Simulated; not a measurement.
# Ir2Tm4As4, a composed functional: a self-consistent calculation at fixed positions

Program: an electronic-structure code (development build), plane waves with its own PAW datasets. The cell is a known structure type with other elements put in, at an estimated volume. It was generated, and needn't be a real material.

## Input

Lengths are in Å, energies in eV and positions fractional. Keys for the starting density, mixing and convergence are left out.

```yaml
crystal:
  lattice:
    - [4.117642, 0.0, 0.0]
    - [-2.058821, 3.565985, 0.0]
    - [0.0, 0.0, 13.855201]
  atoms:
    - { symbol: Ir, position: [0.0, 0.0, 0.25] }
    - { symbol: Ir, position: [0.0, 0.0, 0.75] }
    - { symbol: Tm, position: [0.3333, 0.6667, 0.61764] }
    - { symbol: Tm, position: [0.6666, 0.3333, 0.11764] }
    - { symbol: Tm, position: [0.3333, 0.6667, 0.88236] }
    - { symbol: Tm, position: [0.6667, 0.3334, 0.38236] }
    - { symbol: As, position: [0.0, 0.0, 0.0] }
    - { symbol: As, position: [0.0, 0.0, 0.5] }
    - { symbol: As, position: [0.3333, 0.6667, 0.25] }
    - { symbol: As, position: [0.6666, 0.3333, 0.75] }
kpoints:
  mp_grid: { grid: [5, 5, 2], shift: [0.0, 0.0, 0.0] }
magnetization:
  spin_polarized: false
scf:
  occupations: { method: fermi_dirac }
  lower_state_search: standard
hamiltonian:
  pseudopotentials: { kind: paw }
  xc: { exchange: r2scan, correlation: pbesol }
basis:
  ecutwfc: 500
```

## Result

- Free energy: -95149.2334 eV per cell, -9514.9233 eV per atom (its zero depends on the PAW datasets)
- Energy extrapolated to zero smearing: -95148.6757 eV per cell
- Valence electrons: 186
- k-points at the start of the run: 26
- Spin: not polarised

Electrons near each atom are the smooth valence density's integral over a sphere (radii in Å: Ir 1.40, Tm 1.40, As 1.40). The spheres may overlap, only waves up to 11 Å⁻¹ are summed, and the values aren't ionic charges.

| Atom | Electrons |
|---|---|
| Ir 1 | 16.36 |
| Ir 2 | 16.36 |
| Tm 3 | 20.86 |
| Tm 4 | 20.86 |
| Tm 5 | 20.86 |
| Tm 6 | 20.86 |
| As 7 | 14.25 |
| As 8 | 14.25 |
| As 9 | 14.75 |
| As 10 | 14.75 |

Long-wave Fourier components of the smooth valence density, as its integral over the cell times exp(-iG·r), in electrons:

| h k l | d, Å | Re | Im |
|---|---|---|---|
| 0 0 2 | 6.928 | -22.6 | 0.00 |
| 0 1 0 | 3.566 | 0.23 | 0.01 |
| 1 0 0 | 3.566 | 0.22 | -0.01 |
| 1 -1 0 | 3.566 | 0.21 | -0.01 |
| 0 0 4 | 3.464 | 0.17 | 0.00 |
| 0 1 1 | 3.453 | -20.6 | 0.00 |
| 0 1 -1 | 3.453 | 20.7 | -0.01 |
| 1 0 1 | 3.453 | 20.6 | 0.00 |
| 1 0 -1 | 3.453 | -20.7 | 0.00 |
| 1 -1 1 | 3.453 | -20.6 | -0.01 |
| 1 -1 -1 | 3.453 | 20.6 | 0.01 |
| 0 1 2 | 3.171 | 7.35 | -0.01 |
| 0 1 -2 | 3.171 | 7.36 | 0.01 |
| 1 0 2 | 3.171 | 7.36 | 0.01 |

This state isn't known to be the ground state.
